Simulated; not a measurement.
# Mn2Ti2O6, PBE +U: a self-consistent calculation at fixed positions

Program: an electronic-structure code (development build), plane waves with its own PAW datasets. The cell matches entry 9007673 of the Crystallography Open Database, at 0.970 times its volume per atom.

## Input

Lengths are in Å, energies in eV and positions fractional. Keys for the starting density, mixing and convergence are left out.

```yaml
crystal:
  lattice:
    - [2.54351127, 1.46849541, 4.71284575]
    - [-2.54351127, 1.46849541, 4.71284575]
    - [0.0, -2.93699083, 4.71284575]
  atoms:
    - { symbol: Mn, position: [0.36002, 0.36002, 0.36002], spin: 4.5 }
    - { symbol: Mn, position: [0.63998, 0.63998, 0.63998], spin: -4.5 }
    - { symbol: Ti, position: [0.14758, 0.14758, 0.14758], spin: 1.0 }
    - { symbol: Ti, position: [0.85242, 0.85242, 0.85242], spin: -1.0 }
    - { symbol: O, position: [0.56283, 0.95603, 0.21293], spin: 0.0 }
    - { symbol: O, position: [0.21293, 0.56283, 0.95603], spin: 0.0 }
    - { symbol: O, position: [0.95603, 0.21293, 0.56283], spin: 0.0 }
    - { symbol: O, position: [0.43717, 0.04397, 0.78707], spin: 0.0 }
    - { symbol: O, position: [0.78707, 0.43717, 0.04397], spin: 0.0 }
    - { symbol: O, position: [0.04397, 0.78707, 0.43717], spin: 0.0 }
kpoints:
  mp_grid: { grid: [4, 4, 4], shift: [0.0, 0.0, 0.0] }
magnetization:
  spin_polarized: true
scf:
  occupations: { method: cold, width: 0.0215 }
hamiltonian:
  pseudopotentials: { kind: paw }
  xc: pbe
  hubbard:
    projectors: all-electron-ortho-atomic
    sites: [{ species: Mn, l: d, u: 7.14, j: 0.41 }]
total_charge: -1
basis:
  ecutwfc: 420
```

## Result

- Free energy: -16194.9137 eV per cell, -1619.4914 eV per atom (its zero depends on the PAW datasets)
- Energy extrapolated to zero smearing: -16194.9137 eV per cell
- Valence electrons: 91
- k-points at the start of the run: 14
- Spin: collinear
- Total spin moment of the cell: about 1.0 μB

Electrons near each atom are the smooth valence density's integral over a sphere (radii in Å: Mn 1.40, Ti 1.40, O 0.95). The spheres may overlap, only waves up to 11 Å⁻¹ are summed, and the values aren't ionic charges. The spin moments are the program's own, from other spheres that don't overlap.

| Atom | Electrons | Spin moment, μB |
|---|---|---|
| Mn 1 | 14.31 | 4.17 |
| Mn 2 | 14.32 | -4.15 |
| Ti 3 | 12.40 | 0.30 |
| Ti 4 | 12.40 | 0.31 |
| O 5 | 5.83 | 0.00 |
| O 6 | 5.83 | 0.00 |
| O 7 | 5.83 | 0.00 |
| O 8 | 5.83 | 0.00 |
| O 9 | 5.83 | 0.00 |
| O 10 | 5.83 | 0.00 |

Long-wave Fourier components of the smooth valence density, as its integral over the cell times exp(-iG·r), in electrons:

| h k l | d, Å | Re | Im |
|---|---|---|---|
| 1 1 1 | 4.713 | 0.60 | 0.00 |
| 0 0 1 | 4.206 | -1.74 | 0.00 |
| 0 1 0 | 4.206 | -1.74 | 0.00 |
| 1 0 0 | 4.206 | -1.74 | 0.00 |
| 1 1 0 | 3.739 | -12.5 | -0.01 |
| 0 1 1 | 3.739 | -12.5 | -0.01 |
| 1 0 1 | 3.739 | -12.5 | -0.01 |
| 2 1 1 | 2.757 | -27.2 | 0.00 |
| 1 1 2 | 2.757 | -27.2 | 0.00 |
| 1 2 1 | 2.757 | -27.2 | 0.00 |
| 0 1 -1 | 2.543 | 19.9 | 0.00 |
| 1 0 -1 | 2.543 | 19.9 | 0.00 |
| 1 -1 0 | 2.543 | 19.9 | 0.00 |
| 2 1 2 | 2.380 | 3.14 | -0.01 |

This state isn't known to be the ground state.
